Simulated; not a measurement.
# Tm2Cl4, PBE +U: a self-consistent calculation at fixed positions

Program: an electronic-structure code (development build), plane waves with its own PAW datasets. The cell is a known structure type with other elements put in, at an estimated volume. It was generated, and needn't be a real material.

## Input

Lengths are in Å, energies in eV and positions fractional. Keys for the starting density, mixing and convergence are left out.

```yaml
crystal:
  lattice:
    - [3.29397568, 3.29397568, 0.0]
    - [-3.29397568, 3.29397568, 0.0]
    - [0.0, 0.0, 6.58795136]
  atoms:
    - { symbol: Tm, position: [0.0, 0.0, 0.0], spin: 1.0 }
    - { symbol: Tm, position: [0.5, 0.5, 0.5], spin: 1.0 }
    - { symbol: Cl, position: [0.5, 0.0, 0.25] }
    - { symbol: Cl, position: [0.0, 0.5, 0.75] }
    - { symbol: Cl, position: [0.5, 0.0, 0.75] }
    - { symbol: Cl, position: [0.0, 0.5, 0.25] }
kpoints:
  mp_grid: { grid: [4, 4, 3], shift: [0.0, 0.0, 0.0] }
magnetization:
  spin_polarized: true
scf:
  occupations: { method: fermi_dirac, width: 0.0411 }
hamiltonian:
  pseudopotentials: { kind: paw }
  xc: pbe
  hubbard:
    projectors: all-electron-ortho-atomic
    sites: [{ species: Tm, l: f, u_eff: 4.88 }]
basis:
  ecutwfc: 420
```

## Result

- Free energy: -30153.9681 eV per cell, -5025.6614 eV per atom (its zero depends on the PAW datasets)
- Energy extrapolated to zero smearing: -30153.9681 eV per cell
- Valence electrons: 74
- k-points at the start of the run: 12
- Spin: collinear
- Total spin moment of the cell: about 2.0 μB

Electrons near each atom are the smooth valence density's integral over a sphere (radii in Å: Tm 1.40, Cl 1.28). The spheres may overlap, only waves up to 11 Å⁻¹ are summed, and the values aren't ionic charges. The spin moments are the program's own, from other spheres that don't overlap.

| Atom | Electrons | Spin moment, μB |
|---|---|---|
| Tm 1 | 20.93 | 1.00 |
| Tm 2 | 20.93 | 1.00 |
| Cl 3 | 6.30 | 0.00 |
| Cl 4 | 6.30 | 0.00 |
| Cl 5 | 6.30 | 0.00 |
| Cl 6 | 6.30 | 0.00 |

Long-wave Fourier components of the smooth valence density, as the integral over the cell of the density times exp(-iG·r), in electrons:

| h k l | d, Å | Re | Im |
|---|---|---|---|
| 0 1 1 | 3.804 | 35.6 | 0.00 |
| 0 1 -1 | 3.804 | 35.6 | 0.00 |
| 1 0 1 | 3.804 | 35.6 | 0.00 |
| 1 0 -1 | 3.804 | 35.6 | 0.00 |
| 0 0 2 | 3.294 | 17.4 | 0.00 |
| 1 1 0 | 3.294 | 17.4 | 0.00 |
| 1 -1 0 | 3.294 | 17.4 | 0.00 |
| 0 2 0 | 2.329 | 35.8 | 0.00 |
| 1 1 2 | 2.329 | 35.8 | 0.00 |
| 1 1 -2 | 2.329 | 35.8 | 0.00 |
| 1 -1 2 | 2.329 | 35.8 | 0.00 |
| 1 -1 -2 | 2.329 | 35.8 | 0.00 |
| 2 0 0 | 2.329 | 35.8 | 0.00 |
| 0 1 3 | 1.986 | 23.4 | 0.00 |

This state isn't known to be the ground state. An open f shell has many self-consistent states, and a run often ends in a higher one.
